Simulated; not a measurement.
# Ti2S4Li2, r2SCAN: a self-consistent calculation at fixed positions

Program: an electronic-structure code (development build), plane waves with its own PAW datasets. The cell is strained, with displaced atoms. It was generated, and needn't be a real material.

## Input

Lengths are in Å, energies in eV and positions fractional. Keys for the starting density, mixing and convergence are left out.

```yaml
crystal:
  lattice:
    - [5.166209, 2.998407, 0.005261]
    - [-1.716051, 2.987982, -0.019585]
    - [0.022224, -0.027626, 6.158242]
  atoms:
    - { symbol: Ti, position: [0.995153, 0.953672, 0.017609] }
    - { symbol: Ti, position: [0.502114, 0.494672, 0.005161] }
    - { symbol: S, position: [0.150574, 0.457064, 0.245806] }
    - { symbol: S, position: [0.689857, 0.0568, 0.257268] }
    - { symbol: S, position: [0.335358, 0.04332, 0.755822] }
    - { symbol: S, position: [0.823801, 0.494448, 0.76853] }
    - { symbol: Li, position: [0.99555, 0.014962, 0.503998] }
    - { symbol: Li, position: [0.487079, 0.502343, 0.497393] }
kpoints:
  mp_grid: { grid: [3, 5, 3], shift: [0.5, 0.5, 0.0] }
magnetization:
  spin_polarized: false
scf:
  occupations: { method: fermi_dirac }
  lower_state_search: "off"
hamiltonian:
  pseudopotentials: { kind: paw }
  xc: r2scan
basis:
  ecutwfc: 500
```

## Result

- Free energy: -9054.7279 eV per cell, -1131.8410 eV per atom (its zero depends on the PAW datasets)
- Energy extrapolated to zero smearing: -9054.6480 eV per cell
- Valence electrons: 54
- k-points at the start of the run: 23
- Spin: not polarised

Electrons near each atom are the smooth valence density's integral over a sphere (radii in Å: Ti 1.40, S 1.32, Li 1.40). The spheres may overlap, only waves up to 11 Å⁻¹ are summed, and the values aren't ionic charges.

| Atom | Electrons |
|---|---|
| Ti 1 | 11.02 |
| Ti 2 | 10.89 |
| S 3 | 5.53 |
| S 4 | 5.51 |
| S 5 | 5.46 |
| S 6 | 5.49 |
| Li 7 | 2.94 |
| Li 8 | 2.87 |

Long-wave Fourier components of the smooth valence density, as the integral over the cell of the density times exp(-iG·r), in electrons:

| h k l | d, Å | Re | Im |
|---|---|---|---|
| 0 0 1 | 6.158 | 16.2 | -1.47 |
| 1 0 0 | 5.973 | 0.75 | 1.08 |
| 1 0 1 | 4.291 | 0.61 | -1.23 |
| 1 0 -1 | 4.284 | -0.18 | 2.34 |
| 0 1 0 | 3.446 | -0.54 | -1.17 |
| 0 0 2 | 3.079 | 7.12 | -1.16 |
| 0 1 -1 | 3.022 | -0.13 | 2.44 |
| 0 1 1 | 2.992 | -1.34 | 1.46 |
| 1 1 0 | 2.990 | 12.6 | 2.55 |
| 2 0 0 | 2.987 | 12.5 | 0.76 |
| 1 -1 0 | 2.979 | 13.2 | -2.25 |
| 1 0 2 | 2.739 | -1.02 | -1.28 |
| 1 0 -2 | 2.735 | 0.11 | 1.15 |
| 1 1 -1 | 2.700 | 1.94 | 3.54 |

This state isn't known to be the ground state.
